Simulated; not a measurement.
# H3TbRh, r2SCAN: a self-consistent calculation at fixed positions

Program: an electronic-structure code (development build), plane waves with its own PAW datasets. The cell is a known structure type with other elements put in, at an estimated volume. It was generated, and needn't be a real material.

## Input

Lengths are in Å, energies in eV and positions fractional. Keys for the starting density, mixing and convergence are left out.

```yaml
crystal:
  lattice:
    - [3.622341, 0.0, 0.0]
    - [0.0, 3.622341, 0.0]
    - [0.0, 0.0, 3.622341]
  atoms:
    - { symbol: H, position: [0.5, 0.0, 0.0] }
    - { symbol: H, position: [0.0, 0.5, 0.0] }
    - { symbol: H, position: [0.0, 0.0, 0.5] }
    - { symbol: Tb, position: [0.5, 0.5, 0.5] }
    - { symbol: Rh, position: [0.0, 0.0, 0.0] }
kpoints:
  mp_grid: { grid: [5, 5, 5], shift: [0.0, 0.0, 0.0] }
magnetization:
  spin_polarized: false
scf:
  occupations: { method: gaussian, width: 0.0142 }
  lower_state_search: "off"
hamiltonian:
  pseudopotentials: { kind: paw }
  xc: r2scan
basis:
  ecutwfc: 500
```

## Result

- Free energy: -16417.3042 eV per cell, -3283.4608 eV per atom (its zero depends on the PAW datasets)
- Energy extrapolated to zero smearing: -16417.3029 eV per cell
- Valence electrons: 39
- k-points at the start of the run: 10
- Spin: not polarised

Electrons near each atom are the smooth valence density's integral over a sphere (radii in Å: H 0.66, Tb 1.40, Rh 1.40). The spheres may overlap, only waves up to 11 Å⁻¹ are summed, and the values aren't ionic charges.

| Atom | Electrons |
|---|---|
| H 1 | 0.70 |
| H 2 | 0.70 |
| H 3 | 0.70 |
| Tb 4 | 16.86 |
| Rh 5 | 16.73 |

Long-wave Fourier components of the smooth valence density, as its integral over the cell times exp(-iG·r), in electrons:

| h k l | d, Å | Re | Im |
|---|---|---|---|
| 0 0 1 | 3.622 | -0.09 | 0.00 |
| 0 1 0 | 3.622 | -0.09 | 0.00 |
| 1 0 0 | 3.622 | -0.09 | 0.00 |
| 0 1 1 | 2.561 | 18.8 | 0.00 |
| 0 1 -1 | 2.561 | 18.8 | 0.00 |
| 1 0 1 | 2.561 | 18.8 | 0.00 |
| 1 0 -1 | 2.561 | 18.8 | 0.00 |
| 1 1 0 | 2.561 | 18.8 | 0.00 |
| 1 -1 0 | 2.561 | 18.8 | 0.00 |
| 1 1 1 | 2.091 | -2.51 | 0.00 |
| 1 1 -1 | 2.091 | -2.51 | 0.00 |
| 1 -1 1 | 2.091 | -2.51 | 0.00 |
| 1 -1 -1 | 2.091 | -2.51 | 0.00 |
| 0 0 2 | 1.811 | 13.4 | 0.00 |

A later search on this cell and these settings reached a state 81 meV per atom lower, so the state above isn't the ground state.
